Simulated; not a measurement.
# W2Cl8Se2, r2SCAN: a self-consistent calculation at fixed positions

Program: an electronic-structure code (development build), plane waves with its own PAW datasets. The cell is a known structure type with other elements put in, at an estimated volume. It was generated, and needn't be a real material.

## Input

Lengths are in Å, energies in eV and positions fractional. Keys for the starting density, mixing and convergence are left out.

```yaml
crystal:
  lattice:
    - [8.483309, 0.0, 0.0]
    - [-2.261717, 5.819009, 0.0]
    - [-1.75238, -0.144845, 6.873356]
  atoms:
    - { symbol: W, position: [0.7827, 0.1353, 0.2467] }
    - { symbol: W, position: [0.2173, 0.8647, 0.7533] }
    - { symbol: Cl, position: [0.5299, 0.0807, 0.2646] }
    - { symbol: Cl, position: [0.4701, 0.9193, 0.7354] }
    - { symbol: Cl, position: [0.0823, 0.1162, 0.3475] }
    - { symbol: Cl, position: [0.9177, 0.8838, 0.6525] }
    - { symbol: Se, position: [0.7067, 0.3079, 0.9685] }
    - { symbol: Se, position: [0.2933, 0.6921, 0.0315] }
    - { symbol: Cl, position: [0.7135, 0.4502, 0.4478] }
    - { symbol: Cl, position: [0.2865, 0.5498, 0.5522] }
    - { symbol: Cl, position: [0.8963, 0.7507, 0.1564] }
    - { symbol: Cl, position: [0.1037, 0.2493, 0.8436] }
kpoints:
  mp_grid: { grid: [3, 3, 3], shift: [0.5, 0.0, 0.0] }
magnetization:
  spin_polarized: false
scf:
  occupations: { method: fermi_dirac, width: 0.0492 }
  lower_state_search: "off"
hamiltonian:
  pseudopotentials: { kind: paw }
  xc: r2scan
basis:
  ecutwfc: 500
```

## Result

- Free energy: -40415.9659 eV per cell, -3367.9972 eV per atom (its zero depends on the PAW datasets)
- Energy extrapolated to zero smearing: -40415.9311 eV per cell
- Valence electrons: 116
- k-points at the start of the run: 14
- Spin: not polarised

Electrons near each atom are the smooth valence density's integral over a sphere (radii in Å: W 1.40, Cl 1.28, Se 1.40). The spheres may overlap, only waves up to 11 Å⁻¹ are summed, and the values aren't ionic charges.

| Atom | Electrons |
|---|---|
| W 1 | 12.45 |
| W 2 | 12.45 |
| Cl 3 | 6.45 |
| Cl 4 | 6.45 |
| Cl 5 | 6.19 |
| Cl 6 | 6.19 |
| Se 7 | 15.04 |
| Se 8 | 15.04 |
| Cl 9 | 6.12 |
| Cl 10 | 6.12 |
| Cl 11 | 6.10 |
| Cl 12 | 6.10 |

Long-wave Fourier components of the smooth valence density, as the integral over the cell of the density times exp(-iG·r), in electrons:

| h k l | d, Å | Re | Im |
|---|---|---|---|
| 1 0 0 | 7.679 | 2.95 | 0.00 |
| 0 0 1 | 6.873 | 16.4 | 0.00 |
| 1 0 -1 | 5.862 | -28.3 | 0.00 |
| 0 1 0 | 5.818 | 12.3 | 0.00 |
| 1 -1 0 | 5.723 | -29.7 | 0.00 |
| 1 -1 -1 | 4.782 | -29.8 | 0.00 |
| 1 0 1 | 4.605 | 17.0 | 0.00 |
| 0 1 -1 | 4.487 | 8.59 | 0.00 |
| 0 1 1 | 4.395 | -17.4 | 0.00 |
| 1 -1 1 | 4.094 | -13.7 | 0.00 |
| 1 1 0 | 4.001 | 36.3 | 0.00 |
| 2 -1 0 | 3.909 | 39.5 | 0.00 |
| 2 0 0 | 3.840 | -30.5 | 0.00 |
| 2 -1 -1 | 3.791 | 16.6 | 0.00 |

This state isn't known to be the ground state.
